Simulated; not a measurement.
# Mn2Si2, a composed functional: a self-consistent calculation at fixed positions

Program: an electronic-structure code (development build), plane waves with its own PAW datasets. The cell is a crystal's, with a point defect. It was generated, and needn't be a real material.

## Input

Lengths are in Å, energies in eV and positions fractional. Keys for the starting density, mixing and convergence are left out.

```yaml
crystal:
  lattice:
    - [-0.036595, 3.967455, 0.045524]
    - [3.931375, -0.036595, 0.057357]
    - [1.872142, 1.905705, -5.196375]
  atoms:
    - { symbol: Mn, position: [0.718942, 0.226969, 0.519907] }
    - { symbol: Mn, position: [0.214224, 0.714757, 0.517897] }
    - { symbol: Si, position: [0.362245, 0.350651, 0.247887] }
    - { symbol: Si, position: [0.593029, 0.611203, 0.772961] }
kpoints:
  mp_grid: { grid: [5, 5, 4], shift: [0.5, 0.5, 0.0] }
magnetization:
  spin_polarized: false
scf:
  occupations: { method: fermi_dirac }
  lower_state_search: "off"
hamiltonian:
  pseudopotentials: { kind: paw }
  xc: { exchange: r2scan, correlation: pbesol }
basis:
  ecutwfc: 500
```

## Result

- Free energy: -9094.6850 eV per cell, -2273.6713 eV per atom (its zero depends on the PAW datasets)
- Energy extrapolated to zero smearing: -9094.5876 eV per cell
- Valence electrons: 38
- k-points at the start of the run: 51
- Spin: not polarised

Electrons near each atom are the smooth valence density's integral over a sphere (radii in Å: Mn 1.40, Si 1.40). The spheres may overlap, only waves up to 11 Å⁻¹ are summed, and the values aren't ionic charges.

| Atom | Electrons |
|---|---|
| Mn 1 | 14.57 |
| Mn 2 | 14.57 |
| Si 3 | 3.42 |
| Si 4 | 3.53 |

Long-wave Fourier components of the smooth valence density, as its integral over the cell times exp(-iG·r), in electrons:

| h k l | d, Å | Re | Im |
|---|---|---|---|
| 0 0 1 | 5.245 | -25.6 | 3.09 |
| 1 0 0 | 3.739 | -2.18 | -0.27 |
| 0 1 0 | 3.716 | -3.15 | -0.42 |
| 1 0 1 | 3.682 | -2.83 | -0.23 |
| 0 1 1 | 3.645 | -1.47 | -0.07 |
| 1 -1 0 | 2.818 | -18.1 | -0.50 |
| 1 1 1 | 2.765 | -17.2 | -5.01 |
| 1 0 -1 | 2.654 | 0.83 | 0.16 |
| 0 1 -1 | 2.651 | 1.64 | 0.38 |
| 0 0 2 | 2.623 | 17.1 | -4.28 |
| 1 0 2 | 2.593 | 1.48 | -0.03 |
| 0 1 2 | 2.575 | -0.10 | 0.02 |
| 1 -1 1 | 2.487 | 18.0 | -1.66 |
| 1 1 0 | 2.484 | 16.7 | 6.94 |

This state isn't known to be the ground state.
